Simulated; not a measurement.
# Bi2Tl2Rh6, revPBE with spin-orbit coupling: a self-consistent calculation at fixed positions

Program: an electronic-structure code (development build), plane waves with its own PAW datasets. The cell is a known structure type with other elements put in, then strained and with its atoms displaced. It was generated, and needn't be a real material.

## Input

Lengths are in Å, energies in eV and positions fractional. Keys for the starting density, mixing and convergence are left out.

```yaml
crystal:
  lattice:
    - [6.312444, -0.00023, -0.000125]
    - [-3.156421, 5.467042, 0.000202]
    - [-3.156392, 1.822554, 5.224812]
  atoms:
    - { symbol: Bi, position: [0.012872, 0.028003, 0.992236] }
    - { symbol: Bi, position: [0.541651, 0.506886, 0.496576] }
    - { symbol: Tl, position: [0.230014, 0.775841, 0.666227] }
    - { symbol: Tl, position: [0.743519, 0.29045, 0.158157] }
    - { symbol: Rh, position: [0.383077, 0.10794, 0.831446] }
    - { symbol: Rh, position: [0.959085, 0.49449, 0.881991] }
    - { symbol: Rh, position: [0.497881, 0.538267, 0.865077] }
    - { symbol: Rh, position: [0.407757, 0.098884, 0.336873] }
    - { symbol: Rh, position: [0.018681, 0.582923, 0.350561] }
    - { symbol: Rh, position: [0.927487, 0.005755, 0.329779] }
kpoints:
  mp_grid: { grid: [4, 4, 4], shift: [0.0, 0.0, 0.5] }
magnetization:
  noncollinear: true
  spin_orbit: true
scf:
  occupations: { method: cold, width: 0.1796 }
hamiltonian:
  pseudopotentials: { kind: paw_fr }
  xc: revpbe
basis:
  ecutwfc: 420
```

## Result

- Free energy: -86321.0319 eV per cell, -8632.1032 eV per atom (its zero depends on the PAW datasets)
- Energy extrapolated to zero smearing: -86321.0319 eV per cell
- Valence electrons: 158
- k-points at the start of the run: 32
- Spin: spinor wavefunctions, with every site's spin moment under 0.01 μB

Electrons near each atom are the smooth valence density's integral over a sphere (radii in Å: Bi 1.40, Tl 1.40, Rh 1.40). The spheres may overlap, only waves up to 11 Å⁻¹ are summed, and the values aren't ionic charges.

| Atom | Electrons |
|---|---|
| Bi 1 | 13.24 |
| Bi 2 | 13.06 |
| Tl 3 | 12.63 |
| Tl 4 | 13.03 |
| Rh 5 | 16.69 |
| Rh 6 | 16.93 |
| Rh 7 | 16.85 |
| Rh 8 | 16.73 |
| Rh 9 | 16.76 |
| Rh 10 | 16.92 |

Long-wave Fourier components of the smooth valence density, as its integral over the cell times exp(-iG·r), in electrons:

| h k l | d, Å | Re | Im |
|---|---|---|---|
| 0 0 1 | 5.225 | 4.77 | -2.92 |
| 1 -1 -1 | 5.162 | 0.30 | 0.57 |
| 0 1 0 | 5.162 | -4.67 | -9.19 |
| 1 0 0 | 5.162 | 5.28 | -7.29 |
| 0 1 1 | 4.484 | -11.6 | -32.0 |
| 1 -1 0 | 4.484 | -4.46 | -31.6 |
| 1 0 -1 | 4.484 | -11.3 | 26.2 |
| 1 -1 -2 | 3.185 | 6.47 | 2.57 |
| 0 1 -1 | 3.185 | 8.41 | 3.91 |
| 1 0 1 | 3.185 | 20.9 | -11.9 |
| 1 -2 -1 | 3.156 | 11.0 | 1.79 |
| 2 -1 -1 | 3.156 | 4.47 | -0.98 |
| 1 1 0 | 3.156 | 9.30 | -1.12 |
| 0 1 2 | 2.720 | -6.12 | -1.88 |

This state isn't known to be the ground state.
